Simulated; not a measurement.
# CrF5K2Na, LDA +U: a self-consistent calculation at fixed positions

Program: an electronic-structure code (development build), plane waves with its own PAW datasets. The cell is a crystal's, with a point defect. It was generated, and needn't be a real material.

## Input

Lengths are in Å, energies in eV and positions fractional. Keys for the starting density, mixing and convergence are left out.

```yaml
crystal:
  lattice:
    - [0.018815, 4.027528, 4.03785]
    - [4.112835, -0.088311, 4.144976]
    - [4.109815, 4.131634, -0.085292]
  atoms:
    - { symbol: Cr, position: [0.020989, 0.987624, 0.012446] }
    - { symbol: F, position: [0.786191, 0.213829, 0.234547] }
    - { symbol: F, position: [0.259714, 0.759057, 0.230867] }
    - { symbol: F, position: [0.20904, 0.766851, 0.79942] }
    - { symbol: F, position: [0.229241, 0.270953, 0.760782] }
    - { symbol: F, position: [0.760107, 0.760629, 0.248073] }
    - { symbol: K, position: [0.249748, 0.257092, 0.257713] }
    - { symbol: K, position: [0.736229, 0.770685, 0.73671] }
    - { symbol: Na, position: [0.477858, 0.495408, 0.512042] }
kpoints:
  mp_grid: { grid: [4, 4, 4], shift: [0.0, 0.5, 0.5] }
magnetization:
  spin_polarized: true
scf:
  occupations: { method: fermi_dirac }
hamiltonian:
  pseudopotentials: { kind: paw }
  xc: lda
  hubbard:
    projectors: all-electron-ortho-atomic
    sites: [{ species: Cr, l: d, u_eff: 4.81 }]
    double_counting: amf
basis:
  ecutwfc: 420
```

## Result

- Free energy: -11761.3828 eV per cell, -1306.8203 eV per atom (its zero depends on the PAW datasets)
- Energy extrapolated to zero smearing: -11761.3826 eV per cell
- Valence electrons: 76
- k-points at the start of the run: 32
- Spin: collinear
- Total spin moment of the cell: about 0.0 μB

Electrons near each atom are the smooth valence density's integral over a sphere (radii in Å: Cr 1.40, F 0.96, K 1.40, Na 1.40). The spheres may overlap, only waves up to 11 Å⁻¹ are summed, and the values aren't ionic charges. The spin moments are the program's own, from other spheres that don't overlap.

| Atom | Electrons | Spin moment, μB |
|---|---|---|
| Cr 1 | 14.41 | -0.06 |
| F 2 | 6.74 | 0.01 |
| F 3 | 6.74 | 0.02 |
| F 4 | 6.76 | 0.00 |
| F 5 | 6.70 | -0.02 |
| F 6 | 6.69 | 0.00 |
| K 7 | 7.81 | 0.00 |
| K 8 | 7.82 | 0.00 |
| Na 9 | 8.75 | 0.00 |

Eigenvalues of the Hubbard occupation matrices (spin up; spin down):

- Cr 1 3d: 0.08 0.09 0.18 0.93 0.99; 0.08 0.10 0.18 0.98 0.99

Long-wave Fourier components of the smooth valence density, as its integral over the cell times exp(-iG·r), in electrons:

| h k l | d, Å | Re | Im |
|---|---|---|---|
| 0 1 0 | 4.832 | 6.51 | 7.40 |
| 0 0 1 | 4.827 | 6.86 | -7.22 |
| 1 1 1 | 4.697 | 6.59 | -8.89 |
| 1 0 0 | 4.668 | 7.13 | -9.02 |
| 1 1 0 | 4.131 | 11.7 | 2.24 |
| 1 0 1 | 4.120 | 24.4 | -3.94 |
| 0 1 1 | 4.102 | 12.7 | -0.12 |
| 0 1 -1 | 2.988 | 20.2 | 4.63 |
| 1 2 1 | 2.918 | 9.87 | 0.68 |
| 1 1 2 | 2.913 | 20.5 | -2.40 |
| 1 0 -1 | 2.903 | 10.2 | -1.64 |
| 1 -1 0 | 2.901 | 20.5 | 2.06 |
| 2 1 1 | 2.852 | 19.3 | 0.15 |
| 1 2 0 | 2.524 | 3.40 | 4.09 |

This state isn't known to be the ground state.
